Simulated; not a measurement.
# Pt3Y, r2SCAN: a self-consistent calculation at fixed positions

Program: an electronic-structure code (development build), plane waves with its own PAW datasets. The cell matches entry 1538851 of the Crystallography Open Database, at 0.992 times its volume per atom.

## Input

Lengths are in Å, energies in eV and positions fractional. Keys for the starting density, mixing and convergence are left out.

```yaml
crystal:
  lattice:
    - [4.06572202, 0.0, 0.0]
    - [0.0, 4.06572202, 0.0]
    - [0.0, 0.0, 4.06572202]
  atoms:
    - { symbol: Pt, position: [0.0, 0.5, 0.5] }
    - { symbol: Pt, position: [0.5, 0.0, 0.5] }
    - { symbol: Pt, position: [0.5, 0.5, 0.0] }
    - { symbol: "Y", position: [0.0, 0.0, 0.0] }
kpoints:
  mp_grid: { grid: [5, 5, 5], shift: [0.5, 0.5, 0.5] }
magnetization:
  spin_polarized: false
scf:
  occupations: { method: gaussian, width: 0.0114 }
  lower_state_search: "off"
hamiltonian:
  pseudopotentials: { kind: paw }
  xc: r2scan
basis:
  ecutwfc: 500
```

## Result

- Free energy: -41474.3016 eV per cell, -10368.5754 eV per atom (its zero depends on the PAW datasets)
- Energy extrapolated to zero smearing: -41474.3015 eV per cell
- Valence electrons: 65
- k-points at the start of the run: 10
- Spin: not polarised

Electrons near each atom are the smooth valence density's integral over a sphere (radii in Å: Pt 1.40, Y 1.40). The spheres may overlap, only waves up to 11 Å⁻¹ are summed, and the values aren't ionic charges.

| Atom | Electrons |
|---|---|
| Pt 1 | 17.09 |
| Pt 2 | 17.09 |
| Pt 3 | 17.09 |
| Y 4 | 9.16 |

Long-wave Fourier components of the smooth valence density, as its integral over the cell times exp(-iG·r), in electrons:

| h k l | d, Å | Re | Im |
|---|---|---|---|
| 0 0 1 | 4.066 | -6.50 | 0.00 |
| 0 1 0 | 4.066 | -6.50 | 0.00 |
| 1 0 0 | 4.066 | -6.50 | 0.00 |
| 0 1 1 | 2.875 | -5.46 | 0.00 |
| 0 1 -1 | 2.875 | -5.46 | 0.00 |
| 1 0 1 | 2.875 | -5.46 | 0.00 |
| 1 0 -1 | 2.875 | -5.46 | 0.00 |
| 1 1 0 | 2.875 | -5.46 | 0.00 |
| 1 -1 0 | 2.875 | -5.46 | 0.00 |
| 1 1 1 | 2.347 | 28.3 | 0.00 |
| 1 1 -1 | 2.347 | 28.3 | 0.00 |
| 1 -1 1 | 2.347 | 28.3 | 0.00 |
| 1 -1 -1 | 2.347 | 28.3 | 0.00 |
| 0 0 2 | 2.033 | 22.6 | 0.00 |

This state isn't known to be the ground state.
